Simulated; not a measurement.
# I2Cd4As6, PBE: a self-consistent calculation at fixed positions

Program: an electronic-structure code (development build), plane waves with its own PAW datasets. The cell is strained, with displaced atoms. It was generated, and needn't be a real material.

## Input

Lengths are in Å, energies in eV and positions fractional. Keys for the starting density, mixing and convergence are left out.

```yaml
crystal:
  lattice:
    - [4.007482, 4.517792, 0.042989]
    - [4.264512, -4.743798, -0.117115]
    - [1.509699, -0.169788, -7.794182]
  atoms:
    - { symbol: I, position: [0.592488, 0.868007, 0.985677] }
    - { symbol: I, position: [0.85299, 0.627327, 0.509931] }
    - { symbol: Cd, position: [0.148626, 0.84512, 0.022557] }
    - { symbol: Cd, position: [0.863339, 0.152349, 0.498529] }
    - { symbol: Cd, position: [0.634471, 0.341929, 0.911043] }
    - { symbol: Cd, position: [0.352338, 0.647049, 0.41613] }
    - { symbol: As, position: [0.153827, 0.07889, 0.658419] }
    - { symbol: As, position: [0.070375, 0.200085, 0.168651] }
    - { symbol: As, position: [0.073793, 0.467004, 0.918483] }
    - { symbol: As, position: [0.473784, 0.001982, 0.474692] }
    - { symbol: As, position: [0.394755, 0.32781, 0.241194] }
    - { symbol: As, position: [0.326074, 0.434861, 0.732568] }
kpoints:
  mp_grid: { grid: [3, 3, 3], shift: [0.0, 0.0, 0.0] }
magnetization:
  spin_polarized: false
scf:
  occupations: { method: fermi_dirac }
  lower_state_search: "off"
hamiltonian:
  pseudopotentials: { kind: paw }
  xc: pbe
basis:
  ecutwfc: 420
```

## Result

- Free energy: -77179.4335 eV per cell, -6431.6195 eV per atom (its zero depends on the PAW datasets)
- Energy extrapolated to zero smearing: -77179.4319 eV per cell
- Valence electrons: 204
- k-points at the start of the run: 14
- Spin: not polarised

Electrons near each atom are the smooth valence density's integral over a sphere (radii in Å: I 1.40, Cd 1.40, As 1.40). The spheres may overlap, only waves up to 11 Å⁻¹ are summed, and the values aren't ionic charges.

| Atom | Electrons |
|---|---|
| I 1 | 15.14 |
| I 2 | 15.11 |
| Cd 3 | 18.73 |
| Cd 4 | 18.96 |
| Cd 5 | 18.76 |
| Cd 6 | 18.85 |
| As 7 | 14.19 |
| As 8 | 14.31 |
| As 9 | 14.53 |
| As 10 | 14.18 |
| As 11 | 14.19 |
| As 12 | 14.52 |

Long-wave Fourier components of the smooth valence density, as its integral over the cell times exp(-iG·r), in electrons:

| h k l | d, Å | Re | Im |
|---|---|---|---|
| 0 0 1 | 7.777 | -3.64 | 4.16 |
| 0 1 0 | 6.242 | -2.89 | -18.4 |
| 1 0 0 | 5.955 | -1.92 | -26.8 |
| 0 1 1 | 5.345 | -2.79 | -9.51 |
| 1 0 1 | 5.038 | -4.40 | -1.43 |
| 1 -1 0 | 4.624 | 0.08 | 12.0 |
| 0 1 -1 | 4.499 | -11.1 | 7.91 |
| 1 0 -1 | 4.468 | 9.06 | -10.8 |
| 1 1 0 | 4.050 | 13.8 | -2.02 |
| 1 -1 -1 | 4.034 | -13.0 | -15.2 |
| 1 1 1 | 3.924 | -3.18 | 4.43 |
| 1 -1 1 | 3.917 | 5.48 | -18.8 |
| 0 0 2 | 3.889 | 52.3 | 13.3 |
| 0 1 2 | 3.594 | 12.7 | 7.36 |

This state isn't known to be the ground state.
